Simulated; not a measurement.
# H8N4Na4, r2SCAN: a self-consistent calculation at fixed positions

Program: an electronic-structure code (development build), plane waves with its own PAW datasets. The cell is a slab in vacuum. It was generated, and needn't be a real material.

## Input

Lengths are in Å, energies in eV and positions fractional. Keys for the starting density, mixing and convergence are left out.

```yaml
crystal:
  lattice:
    - [5.875936, 0.0, 0.0]
    - [2.923914, -6.074599, 0.0]
    - [0.0, 0.0, 15.603424]
  atoms:
    - { symbol: H, position: [0.259797, 0.983695, 0.07212] }
    - { symbol: H, position: [0.270968, 0.140699, 0.009839] }
    - { symbol: H, position: [0.422666, 0.345519, 0.156739] }
    - { symbol: H, position: [0.62171, 0.116597, 0.171853] }
    - { symbol: H, position: [0.20937, 0.926546, 0.227125] }
    - { symbol: H, position: [0.203715, 0.792211, 0.282158] }
    - { symbol: H, position: [0.050663, 0.565641, 0.135365] }
    - { symbol: H, position: [0.849195, 0.790735, 0.120306] }
    - { symbol: "N", position: [0.21833, 0.027338, 0.016676] }
    - { symbol: "N", position: [0.596756, 0.279442, 0.197448] }
    - { symbol: "N", position: [0.269502, 0.866451, 0.286085] }
    - { symbol: "N", position: [0.907557, 0.644259, 0.098721] }
    - { symbol: Na, position: [0.654904, 0.624711, 0.227623] }
    - { symbol: Na, position: [0.855009, 0.140181, 0.327368] }
    - { symbol: Na, position: [0.832236, 0.274902, 0.060589] }
    - { symbol: Na, position: [0.32471, 0.236327, 0.308639] }
kpoints:
  mp_grid: { grid: [4, 3, 1], shift: [0.0, 0.5, 0.0] }
magnetization:
  spin_polarized: false
scf:
  occupations: { method: fermi_dirac }
  lower_state_search: "off"
hamiltonian:
  pseudopotentials: { kind: paw }
  xc: r2scan
basis:
  ecutwfc: 500
```

## Result

- Free energy: -7618.2265 eV per cell, -476.1392 eV per atom (its zero depends on the PAW datasets)
- Energy extrapolated to zero smearing: -7618.1459 eV per cell
- Valence electrons: 64
- k-points at the start of the run: 7
- Spin: not polarised

Electrons near each atom are the smooth valence density's integral over a sphere (radii in Å: H 0.66, N 1.02, Na 1.40). The spheres may overlap, only waves up to 11 Å⁻¹ are summed, and the values aren't ionic charges.

| Atom | Electrons |
|---|---|
| H 1 | 1.20 |
| H 2 | 1.12 |
| H 3 | 0.81 |
| H 4 | 0.82 |
| H 5 | 1.01 |
| H 6 | 1.65 |
| H 7 | 1.09 |
| H 8 | 1.10 |
| N 9 | 5.33 |
| N 10 | 5.03 |
| N 11 | 5.53 |
| N 12 | 5.26 |
| Na 13 | 8.32 |
| Na 14 | 8.27 |
| Na 15 | 8.28 |
| Na 16 | 8.22 |

Long-wave Fourier components of the smooth valence density, as its integral over the cell times exp(-iG·r), in electrons:

| h k l | d, Å | Re | Im |
|---|---|---|---|
| 0 0 1 | 15.603 | 16.1 | -46.3 |
| 0 0 2 | 7.802 | -15.9 | -6.17 |
| 0 1 0 | 6.075 | 4.91 | -13.7 |
| 0 1 1 | 5.661 | -10.3 | -2.36 |
| 0 1 -1 | 5.661 | 5.78 | -0.12 |
| 1 0 0 | 5.295 | 1.45 | 5.86 |
| 1 1 0 | 5.285 | 7.02 | -12.3 |
| 0 0 3 | 5.201 | 15.4 | 4.25 |
| 1 0 1 | 5.014 | 10.6 | 8.89 |
| 1 0 -1 | 5.014 | -0.25 | 1.59 |
| 1 1 1 | 5.006 | -5.56 | -13.0 |
| 1 1 -1 | 5.006 | 5.26 | -2.83 |
| 0 1 2 | 4.793 | 7.55 | 8.68 |
| 0 1 -2 | 4.793 | -2.39 | -11.9 |

This state isn't known to be the ground state.
